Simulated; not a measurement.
# Pt2P2Er, PBE +U: a self-consistent calculation at fixed positions

Program: an electronic-structure code (development build), plane waves with its own PAW datasets. The cell is a known structure type with other elements put in, then strained and with its atoms displaced. It was generated, and needn't be a real material.

## Input

Lengths are in Å, energies in eV and positions fractional. Keys for the starting density, mixing and convergence are left out.

```yaml
crystal:
  lattice:
    - [0.046348, 4.041525, -0.03837]
    - [4.032788, 0.046348, -0.057452]
    - [2.109523, 2.090657, -4.916835]
  atoms:
    - { symbol: Pt, position: [0.735275, 0.251236, 0.517093] }
    - { symbol: Pt, position: [0.25862, 0.670713, 0.503877] }
    - { symbol: P, position: [0.355876, 0.316393, 0.279753] }
    - { symbol: P, position: [0.608241, 0.626588, 0.733169] }
    - { symbol: Er, position: [0.972743, 0.054241, 0.987441], spin: 3.0 }
kpoints:
  mp_grid: { grid: [5, 5, 4], shift: [0.5, 0.0, 0.5] }
magnetization:
  spin_polarized: true
scf:
  occupations: { method: cold, width: 0.1864 }
hamiltonian:
  pseudopotentials: { kind: paw }
  xc: pbe
  hubbard:
    projectors: all-electron-ortho-atomic
    sites: [{ species: Er, l: f, u_eff: 2.7 }]
basis:
  ecutwfc: 420
```

## Result

- Free energy: -38646.1716 eV per cell, -7729.2343 eV per atom (its zero depends on the PAW datasets)
- Energy extrapolated to zero smearing: -38646.1668 eV per cell
- Valence electrons: 68
- k-points at the start of the run: 50
- Spin: collinear
- Total spin moment of the cell: about 2.6 μB

Electrons near each atom are the smooth valence density's integral over a sphere (radii in Å: Pt 1.40, P 1.39, Er 1.40). The spheres may overlap, only waves up to 11 Å⁻¹ are summed, and the values aren't ionic charges. The spin moments are the program's own, from other spheres that don't overlap.

| Atom | Electrons | Spin moment, μB |
|---|---|---|
| Pt 1 | 17.69 | 0.01 |
| Pt 2 | 17.74 | 0.01 |
| P 3 | 5.38 | 0.00 |
| P 4 | 5.47 | 0.00 |
| Er 5 | 20.01 | 2.61 |

Eigenvalues of the Hubbard occupation matrices (spin up; spin down):

- Er 5 4f: 1.00 1.00 1.00 1.00 1.00 1.00 1.00; 0.01 0.01 0.40 0.99 1.00 1.00 1.00

Long-wave Fourier components of the smooth valence density, as its integral over the cell times exp(-iG·r), in electrons:

| h k l | d, Å | Re | Im |
|---|---|---|---|
| 0 0 1 | 4.867 | -12.0 | 3.42 |
| 0 1 1 | 3.762 | 19.5 | -3.50 |
| 1 0 1 | 3.756 | 13.6 | 3.83 |
| 1 0 0 | 3.707 | 10.6 | 2.37 |
| 0 1 0 | 3.687 | 6.33 | -7.57 |
| 1 1 1 | 2.886 | -2.91 | -4.53 |
| 1 -1 0 | 2.822 | -3.87 | 11.0 |
| 0 1 2 | 2.563 | 8.42 | -2.84 |
| 1 0 2 | 2.553 | 14.3 | 4.19 |
| 1 1 2 | 2.520 | 29.8 | 2.11 |
| 1 0 -1 | 2.507 | 16.3 | 1.60 |
| 0 1 -1 | 2.493 | 16.9 | -3.58 |
| 1 -1 -1 | 2.448 | 27.4 | 2.58 |
| 1 1 0 | 2.447 | 28.3 | 2.26 |

This state isn't known to be the ground state. An open f shell has many self-consistent states, and a run often ends in a higher one.
